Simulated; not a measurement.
# HfSnB2O6, PBE with spin-orbit coupling: a self-consistent calculation at fixed positions

Program: an electronic-structure code (development build), plane waves with its own PAW datasets. The cell is a known structure type with other elements put in, then strained and with its atoms displaced. It was generated, and needn't be a real material.

## Input

Lengths are in Å, energies in eV and positions fractional. Keys for the starting density, mixing and convergence are left out.

```yaml
crystal:
  lattice:
    - [4.792937, 0.122116, 0.063366]
    - [-2.290713, 3.977647, -0.081262]
    - [-0.002552, -2.753859, 5.31797]
  atoms:
    - { symbol: Hf, position: [0.009962, 0.039827, 0.013242] }
    - { symbol: Sn, position: [0.512499, 0.997383, 0.500486] }
    - { symbol: B, position: [0.238438, 0.525229, 0.767306] }
    - { symbol: B, position: [0.752724, 0.513754, 0.271338] }
    - { symbol: O, position: [0.53563, 0.479733, 0.722241] }
    - { symbol: O, position: [0.248351, 0.783053, 0.718776] }
    - { symbol: O, position: [0.965487, 0.211975, 0.739281] }
    - { symbol: O, position: [0.498082, 0.544906, 0.279306] }
    - { symbol: O, position: [0.72406, 0.186559, 0.258297] }
    - { symbol: O, position: [0.000456, 0.740301, 0.265116] }
kpoints:
  mp_grid: { grid: [5, 5, 4], shift: [0.0, 0.5, 0.0] }
magnetization:
  noncollinear: true
  spin_orbit: true
scf:
  occupations: { method: fermi_dirac }
hamiltonian:
  pseudopotentials: { kind: paw_fr }
  xc: pbe
basis:
  ecutwfc: 420
```

## Result

- Free energy: -25484.9812 eV per cell, -2548.4981 eV per atom (its zero depends on the PAW datasets)
- Energy extrapolated to zero smearing: -25484.9264 eV per cell
- Valence electrons: 82
- k-points at the start of the run: 51
- Spin: spinor wavefunctions, with every site's spin moment under 0.01 μB

Electrons near each atom are the smooth valence density's integral over a sphere (radii in Å: Hf 1.40, Sn 1.40, B 1.15, O 0.95). The spheres may overlap, only waves up to 11 Å⁻¹ are summed, and the values aren't ionic charges.

| Atom | Electrons |
|---|---|
| Hf 1 | 23.96 |
| Sn 2 | 12.94 |
| B 3 | 5.27 |
| B 4 | 6.79 |
| O 5 | 5.81 |
| O 6 | 5.98 |
| O 7 | 5.96 |
| O 8 | 6.08 |
| O 9 | 5.95 |
| O 10 | 6.11 |

Long-wave Fourier components of the smooth valence density, as its integral over the cell times exp(-iG·r), in electrons:

| h k l | d, Å | Re | Im |
|---|---|---|---|
| 0 0 1 | 5.282 | 6.67 | -1.85 |
| 1 0 0 | 4.084 | 9.75 | 1.62 |
| 0 1 -1 | 3.933 | 9.05 | -4.92 |
| 1 -1 0 | 3.869 | 9.13 | 4.36 |
| 1 0 -1 | 3.704 | 19.1 | -1.19 |
| 1 -1 1 | 3.641 | 20.3 | 1.80 |
| 0 1 0 | 3.559 | 18.8 | -2.98 |
| 1 0 1 | 2.902 | 34.6 | -2.21 |
| 0 1 -2 | 2.862 | 31.4 | -1.21 |
| 1 -1 -1 | 2.775 | 29.0 | 4.26 |
| 0 0 2 | 2.641 | -2.75 | -3.02 |
| 1 -1 2 | 2.534 | 9.15 | 2.28 |
| 1 0 -2 | 2.520 | 9.95 | 0.09 |
| 0 1 1 | 2.462 | 10.4 | -5.40 |

This state isn't known to be the ground state.
